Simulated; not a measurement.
# Zr4Rh4, r2SCAN: a self-consistent calculation at fixed positions

Program: an electronic-structure code (development build), plane waves with its own PAW datasets. The cell matches entry 1523940 of the Crystallography Open Database, at 1.016 times its volume per atom.

## Input

Lengths are in Å, energies in eV and positions fractional. Keys for the starting density, mixing and convergence are left out.

```yaml
crystal:
  lattice:
    - [6.664258, 0.0, 0.0]
    - [0.0, 4.432787, 0.0]
    - [0.0, 0.0, 5.407799]
  atoms:
    - { symbol: Zr, position: [0.18, 0.25, 0.12] }
    - { symbol: Zr, position: [0.32, 0.75, 0.62] }
    - { symbol: Zr, position: [0.68, 0.25, 0.38] }
    - { symbol: Zr, position: [0.82, 0.75, 0.88] }
    - { symbol: Rh, position: [0.032, 0.25, 0.61] }
    - { symbol: Rh, position: [0.468, 0.75, 0.11] }
    - { symbol: Rh, position: [0.532, 0.25, 0.89] }
    - { symbol: Rh, position: [0.968, 0.75, 0.39] }
kpoints:
  mp_grid: { grid: [3, 4, 4], shift: [0.0, 0.0, 0.5] }
magnetization:
  spin_polarized: false
scf:
  occupations: { method: fermi_dirac }
  lower_state_search: "off"
hamiltonian:
  pseudopotentials: { kind: paw }
  xc: r2scan
basis:
  ecutwfc: 500
```

## Result

- Free energy: -42446.2949 eV per cell, -5305.7869 eV per atom (its zero depends on the PAW datasets)
- Energy extrapolated to zero smearing: -42446.1823 eV per cell
- Valence electrons: 116
- k-points at the start of the run: 12
- Spin: not polarised

Electrons near each atom are the smooth valence density's integral over a sphere (radii in Å: Zr 1.40, Rh 1.40). The spheres may overlap, only waves up to 11 Å⁻¹ are summed, and the values aren't ionic charges.

| Atom | Electrons |
|---|---|
| Zr 1 | 9.89 |
| Zr 2 | 9.89 |
| Zr 3 | 9.89 |
| Zr 4 | 9.89 |
| Rh 5 | 16.48 |
| Rh 6 | 16.48 |
| Rh 7 | 16.48 |
| Rh 8 | 16.48 |

Long-wave Fourier components of the smooth valence density, as the integral over the cell of the density times exp(-iG·r), in electrons:

| h k l | d, Å | Re | Im |
|---|---|---|---|
| 1 0 1 | 4.199 | -30.3 | 0.00 |
| 1 0 -1 | 4.199 | -30.3 | 0.00 |
| 0 1 1 | 3.428 | 11.9 | 0.00 |
| 0 1 -1 | 3.428 | -11.9 | 0.00 |
| 2 0 0 | 3.332 | 26.1 | 0.00 |
| 1 1 1 | 3.049 | -9.05 | 0.00 |
| 1 1 -1 | 3.049 | -9.05 | 0.00 |
| 1 -1 1 | 3.049 | 9.05 | 0.00 |
| 1 -1 -1 | 3.049 | 9.05 | 0.00 |
| 2 0 1 | 2.837 | -1.30 | 0.00 |
| 2 0 -1 | 2.837 | 1.30 | 0.00 |
| 0 0 2 | 2.704 | 8.52 | 0.00 |
| 2 1 0 | 2.663 | -30.4 | 0.00 |
| 2 -1 0 | 2.663 | 30.4 | 0.00 |

This state isn't known to be the ground state.
